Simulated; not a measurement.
# Cs2N2P2, PBE: a self-consistent calculation at fixed positions

Program: an electronic-structure code (development build), plane waves with its own PAW datasets. The cell is a known structure type with other elements put in, then strained and with its atoms displaced. It was generated, and needn't be a real material.

## Input

Lengths are in Å, energies in eV and positions fractional. Keys for the starting density, mixing and convergence are left out.

```yaml
crystal:
  lattice:
    - [5.603409, -0.014717, -0.016819]
    - [-0.012622, 4.938976, -0.017098]
    - [-0.019422, -0.02302, 6.542996]
  atoms:
    - { symbol: Cs, position: [0.214003, 0.530697, 0.696368] }
    - { symbol: Cs, position: [0.735286, 0.524007, 0.286775] }
    - { symbol: "N", position: [0.975026, 0.075201, 0.989177] }
    - { symbol: "N", position: [0.472947, 0.019851, 0.045143] }
    - { symbol: P, position: [0.262646, 0.946884, 0.311587] }
    - { symbol: P, position: [0.801367, 0.971556, 0.731233] }
kpoints:
  mp_grid: { grid: [3, 4, 3], shift: [0.0, 0.5, 0.5] }
magnetization:
  spin_polarized: false
scf:
  occupations: { method: fermi_dirac }
  lower_state_search: "off"
hamiltonian:
  pseudopotentials: { kind: paw }
  xc: pbe
basis:
  ecutwfc: 420
```

## Result

- Free energy: -13614.4841 eV per cell, -2269.0807 eV per atom (its zero depends on the PAW datasets)
- Energy extrapolated to zero smearing: -13614.3961 eV per cell
- Valence electrons: 38
- k-points at the start of the run: 18
- Spin: not polarised

Electrons near each atom are the smooth valence density's integral over a sphere (radii in Å: Cs 1.40, N 1.02, P 1.39). The spheres may overlap, only waves up to 11 Å⁻¹ are summed, and the values aren't ionic charges.

| Atom | Electrons |
|---|---|
| Cs 1 | 6.71 |
| Cs 2 | 6.70 |
| N 3 | 4.34 |
| N 4 | 4.28 |
| P 5 | 4.03 |
| P 6 | 4.13 |

Long-wave Fourier components of the smooth valence density, as its integral over the cell times exp(-iG·r), in electrons:

| h k l | d, Å | Re | Im |
|---|---|---|---|
| 0 0 1 | 6.543 | 3.34 | -0.96 |
| 1 0 0 | 5.603 | 1.72 | -0.14 |
| 0 1 0 | 4.939 | 3.52 | 1.14 |
| 1 0 -1 | 4.269 | -3.89 | -2.86 |
| 1 0 1 | 4.243 | 3.56 | 5.32 |
| 0 1 -1 | 3.955 | 8.41 | -2.79 |
| 0 1 1 | 3.929 | 8.73 | -3.59 |
| 1 -1 0 | 3.715 | -1.09 | 0.83 |
| 1 1 0 | 3.696 | 0.39 | -1.32 |
| 0 0 2 | 3.271 | -2.80 | -1.08 |
| 1 -1 1 | 3.232 | -9.90 | 2.03 |
| 1 1 -1 | 3.231 | 9.95 | -2.17 |
| 1 -1 -1 | 3.228 | 10.0 | 0.58 |
| 1 1 1 | 3.205 | -10.2 | -0.02 |

This state isn't known to be the ground state.
